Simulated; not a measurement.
# MgClO2H4, r2SCAN: a self-consistent calculation at fixed positions

Program: an electronic-structure code (development build), plane waves with its own PAW datasets. The cell is a crystal's, with a point defect. It was generated, and needn't be a real material.

## Input

Lengths are in Å, energies in eV and positions fractional. Keys for the starting density, mixing and convergence are left out.

```yaml
crystal:
  lattice:
    - [3.531445, 4.149136, 0.006985]
    - [3.735049, -4.325093, -0.09211]
    - [0.600382, -0.055306, -3.728426]
  atoms:
    - { symbol: Mg, position: [0.997807, 0.009514, 0.99284] }
    - { symbol: Cl, position: [0.257823, 0.252773, 0.39554] }
    - { symbol: O, position: [0.251591, 0.762746, 0.988916] }
    - { symbol: O, position: [0.756793, 0.245898, 0.0036] }
    - { symbol: H, position: [0.398325, 0.766628, 0.848324] }
    - { symbol: H, position: [0.217256, 0.592363, 0.157148] }
    - { symbol: H, position: [0.612537, 0.21657, 0.128557] }
    - { symbol: H, position: [0.744502, 0.387872, 0.871679] }
kpoints:
  mp_grid: { grid: [4, 3, 5], shift: [0.5, 0.0, 0.5] }
magnetization:
  spin_polarized: false
scf:
  occupations: { method: fermi_dirac }
  lower_state_search: "off"
hamiltonian:
  pseudopotentials: { kind: paw }
  xc: r2scan
basis:
  ecutwfc: 500
```

## Result

- Free energy: -4213.2201 eV per cell, -526.6525 eV per atom (its zero depends on the PAW datasets)
- Energy extrapolated to zero smearing: -4213.2028 eV per cell
- Valence electrons: 33
- k-points at the start of the run: 30
- Spin: not polarised

Electrons near each atom are the smooth valence density's integral over a sphere (radii in Å: Mg 1.40, Cl 1.28, O 0.95, H 0.66). The spheres may overlap, only waves up to 11 Å⁻¹ are summed, and the values aren't ionic charges.

| Atom | Electrons |
|---|---|
| Mg 1 | 8.96 |
| Cl 2 | 6.27 |
| O 3 | 6.00 |
| O 4 | 6.21 |
| H 5 | 1.19 |
| H 6 | 0.81 |
| H 7 | 1.39 |
| H 8 | 1.20 |

Long-wave Fourier components of the smooth valence density, as its integral over the cell times exp(-iG·r), in electrons:

| h k l | d, Å | Re | Im |
|---|---|---|---|
| 0 1 0 | 5.587 | 8.13 | -6.30 |
| 1 0 0 | 5.350 | 7.40 | -5.47 |
| 1 -1 0 | 4.233 | 0.62 | 0.46 |
| 0 0 1 | 3.720 | 15.6 | -2.23 |
| 1 1 0 | 3.578 | 14.2 | -0.47 |
| 0 1 1 | 3.331 | 4.22 | 3.03 |
| 1 0 1 | 3.230 | 4.82 | 3.65 |
| 0 1 -1 | 2.906 | 9.84 | 1.65 |
| 1 0 -1 | 2.905 | 8.69 | 2.61 |
| 1 1 1 | 2.830 | 19.9 | 1.70 |
| 1 -1 -1 | 2.825 | -5.30 | 2.32 |
| 0 2 0 | 2.793 | -5.76 | -0.32 |
| 1 -1 1 | 2.764 | -5.13 | -1.24 |
| 2 0 0 | 2.675 | -5.35 | 0.67 |

This state isn't known to be the ground state.
